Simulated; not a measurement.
# Ga2LiIr, a composed functional: a self-consistent calculation at fixed positions

Program: an electronic-structure code (development build), plane waves with its own PAW datasets. The cell is a known structure type with other elements put in, then strained and with its atoms displaced. It was generated, and needn't be a real material.

## Input

Lengths are in Å, energies in eV and positions fractional. Keys for the starting density, mixing and convergence are left out.

```yaml
crystal:
  lattice:
    - [-0.001453, 3.016597, 3.013056]
    - [3.010707, 0.001132, 3.01047]
    - [3.010132, 3.013437, 0.001707]
  atoms:
    - { symbol: Ga, position: [0.25502, 0.217972, 0.241065] }
    - { symbol: Ga, position: [0.709655, 0.732089, 0.804624] }
    - { symbol: Li, position: [0.456959, 0.512619, 0.523656] }
    - { symbol: Ir, position: [0.032222, 0.999502, 0.988344] }
kpoints:
  mp_grid: { grid: [3, 3, 3], shift: [0, 0, 0] }
magnetization:
  spin_polarized: false
scf:
  occupations: { method: fermi_dirac }
hamiltonian:
  pseudopotentials: { kind: paw }
  xc:
    exchange: pbe
    correlation: pbe
    exx: { coeff: 0.32, omega: 0.278 }
basis:
  ecutwfc: 420
```

## Result

The hybrid ran on the mesh above. Its free energy and density were then corrected to a 5×5×5 mesh, by adding the change that a PBE run showed between the two meshes.

- Free energy: -19711.4067 eV per cell, -4927.8517 eV per atom (its zero depends on the PAW datasets)
- Valence electrons: 46
- k-points at the start of the run: 14
- Spin: not polarised

Electrons near each atom are the smooth valence density's integral over a sphere (radii in Å: Ga 1.40, Li 1.40, Ir 1.40). The spheres may overlap, only waves up to 11 Å⁻¹ are summed, and the values aren't ionic charges.

| Atom | Electrons |
|---|---|
| Ga 1 | 12.30 |
| Ga 2 | 12.35 |
| Li 3 | 3.23 |
| Ir 4 | 16.31 |

Long-wave Fourier components of the smooth valence density, as its integral over the cell times exp(-iG·r), in electrons:

| h k l | d, Å | Re | Im |
|---|---|---|---|
| 1 0 0 | 3.481 | 6.46 | -3.22 |
| 1 1 1 | 3.479 | 7.33 | -1.81 |
| 0 1 0 | 3.477 | 10.2 | 0.33 |
| 0 0 1 | 3.476 | 13.2 | 0.62 |
| 1 0 1 | 3.014 | -6.29 | -0.49 |
| 0 1 1 | 3.011 | -5.76 | 0.10 |
| 1 1 0 | 3.011 | -5.74 | -6.49 |
| 2 1 1 | 2.132 | 21.5 | 1.85 |
| 1 -1 0 | 2.131 | 21.8 | -1.42 |
| 1 1 2 | 2.130 | 21.7 | -0.78 |
| 1 0 -1 | 2.129 | 20.7 | 2.38 |
| 1 2 1 | 2.129 | 21.5 | 3.18 |
| 0 1 -1 | 2.129 | 21.5 | 3.95 |
| 2 0 1 | 1.819 | 4.18 | -1.94 |

This state isn't known to be the ground state.
